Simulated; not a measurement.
# F6PtCs2, PBE: a self-consistent calculation at fixed positions

Program: an electronic-structure code (development build), plane waves with its own PAW datasets. The cell is a known structure type with other elements put in, then strained and with its atoms displaced. It was generated, and needn't be a real material.

## Input

Lengths are in Å, energies in eV and positions fractional. Keys for the starting density, mixing and convergence are left out.

```yaml
crystal:
  lattice:
    - [6.014038, -0.113419, -0.05896]
    - [-3.105243, 5.073025, 0.078242]
    - [-0.047495, 0.045357, 4.801784]
  atoms:
    - { symbol: F, position: [0.134639, 0.831908, 0.21874] }
    - { symbol: F, position: [0.183222, 0.285766, 0.238436] }
    - { symbol: F, position: [0.715928, 0.856119, 0.235766] }
    - { symbol: F, position: [0.830318, 0.142536, 0.779105] }
    - { symbol: F, position: [0.307474, 0.15909, 0.738195] }
    - { symbol: F, position: [0.859542, 0.706982, 0.731413] }
    - { symbol: Pt, position: [0.003313, 0.013045, 0.003062] }
    - { symbol: Cs, position: [0.34933, 0.668274, 0.737719] }
    - { symbol: Cs, position: [0.645722, 0.311954, 0.243754] }
kpoints:
  mp_grid: { grid: [4, 4, 4], shift: [0.5, 0.0, 0.5] }
magnetization:
  spin_polarized: false
scf:
  occupations: { method: gaussian, width: 0.1712 }
hamiltonian:
  pseudopotentials: { kind: paw }
  xc: pbe
basis:
  ecutwfc: 420
```

## Result

- Free energy: -28715.7565 eV per cell, -3190.6396 eV per atom (its zero depends on the PAW datasets)
- Energy extrapolated to zero smearing: -28715.7565 eV per cell
- Valence electrons: 78
- k-points at the start of the run: 32
- Spin: not polarised

Electrons near each atom are the smooth valence density's integral over a sphere (radii in Å: F 0.96, Pt 1.40, Cs 1.40). The spheres may overlap, only waves up to 11 Å⁻¹ are summed, and the values aren't ionic charges.

| Atom | Electrons |
|---|---|
| F 1 | 6.74 |
| F 2 | 6.82 |
| F 3 | 6.78 |
| F 4 | 6.75 |
| F 5 | 6.69 |
| F 6 | 6.68 |
| Pt 7 | 18.02 |
| Cs 8 | 6.74 |
| Cs 9 | 6.75 |

Long-wave Fourier components of the smooth valence density, as the integral over the cell of the density times exp(-iG·r), in electrons:

| h k l | d, Å | Re | Im |
|---|---|---|---|
| 1 -1 0 | 5.244 | 21.5 | -0.70 |
| 1 0 0 | 5.070 | 18.0 | -0.21 |
| 0 1 0 | 5.013 | 20.8 | -1.33 |
| 0 0 1 | 4.801 | 16.2 | -0.19 |
| 1 -1 -1 | 3.588 | 11.8 | 3.55 |
| 0 1 1 | 3.500 | 13.9 | -2.14 |
| 1 0 -1 | 3.498 | 14.7 | 0.85 |
| 1 -1 1 | 3.495 | 10.9 | 0.06 |
| 1 0 1 | 3.474 | 11.2 | -0.45 |
| 0 1 -1 | 3.435 | 12.4 | -0.91 |
| 2 -1 0 | 3.005 | 6.12 | -3.29 |
| 1 -2 0 | 2.969 | 7.17 | 3.31 |
| 1 1 0 | 2.874 | 5.77 | 3.74 |
| 2 -2 0 | 2.622 | -3.58 | 1.14 |

This state isn't known to be the ground state.
